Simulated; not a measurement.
# Si2Cu2Sm2, PBE: a self-consistent calculation at fixed positions

Program: an electronic-structure code (development build), plane waves with its own PAW datasets. The cell is a known structure type with other elements put in, then strained and with its atoms displaced. It was generated, and needn't be a real material.

## Input

Lengths are in Å, energies in eV and positions fractional. Keys for the starting density, mixing and convergence are left out.

```yaml
crystal:
  lattice:
    - [4.015555, -0.025762, -0.043394]
    - [-2.030088, 3.585683, 0.02615]
    - [-0.08128, 0.009631, 7.723837]
  atoms:
    - { symbol: Si, position: [0.299656, 0.607606, 0.746172] }
    - { symbol: Si, position: [0.595628, 0.285124, 0.240345] }
    - { symbol: Cu, position: [0.365669, 0.716006, 0.221452] }
    - { symbol: Cu, position: [0.680037, 0.320248, 0.748082] }
    - { symbol: Sm, position: [0.045804, 0.966842, 0.998705] }
    - { symbol: Sm, position: [0.98483, 0.001731, 0.503966] }
kpoints:
  mp_grid: { grid: [5, 5, 3], shift: [0.5, 0.5, 0.5] }
magnetization:
  spin_polarized: false
scf:
  occupations: { method: fermi_dirac }
  lower_state_search: "off"
hamiltonian:
  pseudopotentials: { kind: paw }
  xc: pbe
basis:
  ecutwfc: 420
```

## Result

- Free energy: -31004.3071 eV per cell, -5167.3845 eV per atom (its zero depends on the PAW datasets)
- Energy extrapolated to zero smearing: -31003.5378 eV per cell
- Valence electrons: 78
- k-points at the start of the run: 38
- Spin: not polarised

Electrons near each atom are the smooth valence density's integral over a sphere (radii in Å: Si 1.40, Cu 1.40, Sm 1.40). The spheres may overlap, only waves up to 11 Å⁻¹ are summed, and the values aren't ionic charges.

| Atom | Electrons |
|---|---|
| Si 1 | 3.66 |
| Si 2 | 3.77 |
| Cu 3 | 18.98 |
| Cu 4 | 18.92 |
| Sm 5 | 13.86 |
| Sm 6 | 13.74 |

Long-wave Fourier components of the smooth valence density, as the integral over the cell of the density times exp(-iG·r), in electrons:

| h k l | d, Å | Re | Im |
|---|---|---|---|
| 0 0 1 | 7.723 | 3.16 | 0.77 |
| 0 0 2 | 3.861 | -13.5 | -6.75 |
| 0 1 0 | 3.573 | 8.29 | 2.49 |
| 1 -1 0 | 3.519 | -1.58 | -3.16 |
| 1 0 0 | 3.481 | 0.60 | -0.11 |
| 0 1 1 | 3.245 | 25.2 | 0.88 |
| 0 1 -1 | 3.240 | -26.5 | 8.55 |
| 1 -1 -1 | 3.226 | -23.5 | -2.67 |
| 1 0 -1 | 3.195 | 20.4 | -10.0 |
| 1 -1 1 | 3.179 | 18.4 | -3.67 |
| 1 0 1 | 3.153 | -24.6 | -1.10 |
| 1 -1 -2 | 2.627 | 27.0 | -5.34 |
| 0 1 2 | 2.625 | 28.2 | 2.47 |
| 0 1 -2 | 2.619 | 19.6 | 0.62 |

This state isn't known to be the ground state. Spin polarisation was switched off, and a magnetic state may lie much lower.
